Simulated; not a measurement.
# Nd2Ta2O8, BLYP: a self-consistent calculation at fixed positions

Program: an electronic-structure code (development build), plane waves with its own PAW datasets. The cell is disordered. It was generated, and needn't be a real material.

## Input

Lengths are in Å, energies in eV and positions fractional. Keys for the starting density, mixing and convergence are left out.

```yaml
crystal:
  lattice:
    - [4.757355, 0.473506, 0.406653]
    - [0.049836, 6.278679, 0.39219]
    - [1.107029, 0.100417, 5.975299]
  atoms:
    - { symbol: Nd, position: [0.556762, 0.074613, 0.419501] }
    - { symbol: Nd, position: [0.110936, 0.439184, 0.812092] }
    - { symbol: Ta, position: [0.31992, 0.96414, 0.988811] }
    - { symbol: Ta, position: [0.022539, 0.615272, 0.315851] }
    - { symbol: O, position: [0.687539, 0.675757, 0.681125] }
    - { symbol: O, position: [0.507061, 0.620631, 0.480707] }
    - { symbol: O, position: [0.728987, 0.383359, 0.594057] }
    - { symbol: O, position: [0.519068, 0.45668, 0.224817] }
    - { symbol: O, position: [0.572058, 0.337539, 0.961821] }
    - { symbol: O, position: [0.800897, 0.914457, 0.739668] }
    - { symbol: O, position: [0.172008, 0.805818, 0.586576] }
    - { symbol: O, position: [0.586606, 0.617426, 0.974168] }
kpoints:
  mp_grid: { grid: [4, 3, 3], shift: [0.0, 0.0, 0.0] }
magnetization:
  spin_polarized: false
scf:
  occupations: { method: methfessel_paxton, width: 0.1195 }
  lower_state_search: "off"
hamiltonian:
  pseudopotentials: { kind: paw }
  xc: blyp
basis:
  ecutwfc: 420
```

## Result

- Free energy: -39144.4084 eV per cell, -3262.0340 eV per atom (its zero depends on the PAW datasets)
- Energy extrapolated to zero smearing: -39144.4018 eV per cell
- Valence electrons: 102
- k-points at the start of the run: 19
- Spin: not polarised

Electrons near each atom are the smooth valence density's integral over a sphere (radii in Å: Nd 1.40, Ta 1.40, O 0.95). The spheres may overlap, only waves up to 11 Å⁻¹ are summed, and the values aren't ionic charges.

| Atom | Electrons |
|---|---|
| Nd 1 | 11.45 |
| Nd 2 | 11.50 |
| Ta 3 | 10.83 |
| Ta 4 | 10.82 |
| O 5 | 5.52 |
| O 6 | 5.49 |
| O 7 | 5.52 |
| O 8 | 5.49 |
| O 9 | 5.46 |
| O 10 | 5.46 |
| O 11 | 5.47 |
| O 12 | 5.50 |

Long-wave Fourier components of the smooth valence density, as its integral over the cell times exp(-iG·r), in electrons:

| h k l | d, Å | Re | Im |
|---|---|---|---|
| 0 1 0 | 6.243 | -14.2 | 10.8 |
| 0 0 1 | 5.852 | -4.92 | 8.54 |
| 1 0 0 | 4.605 | -14.4 | 3.63 |
| 0 1 1 | 4.384 | -1.32 | -6.10 |
| 1 0 1 | 4.184 | -6.07 | -3.65 |
| 0 1 -1 | 4.163 | 1.09 | -5.87 |
| 1 1 0 | 3.885 | -2.57 | 1.01 |
| 1 1 1 | 3.691 | 6.07 | -12.7 |
| 1 -1 0 | 3.550 | -7.36 | -11.7 |
| 1 -1 1 | 3.294 | -0.92 | 4.50 |
| 1 0 -1 | 3.235 | 1.45 | -13.9 |
| 0 2 0 | 3.122 | 14.8 | 0.90 |
| 0 0 2 | 2.926 | 5.37 | 6.64 |
| 1 1 -1 | 2.917 | -6.73 | -4.23 |

This state isn't known to be the ground state.
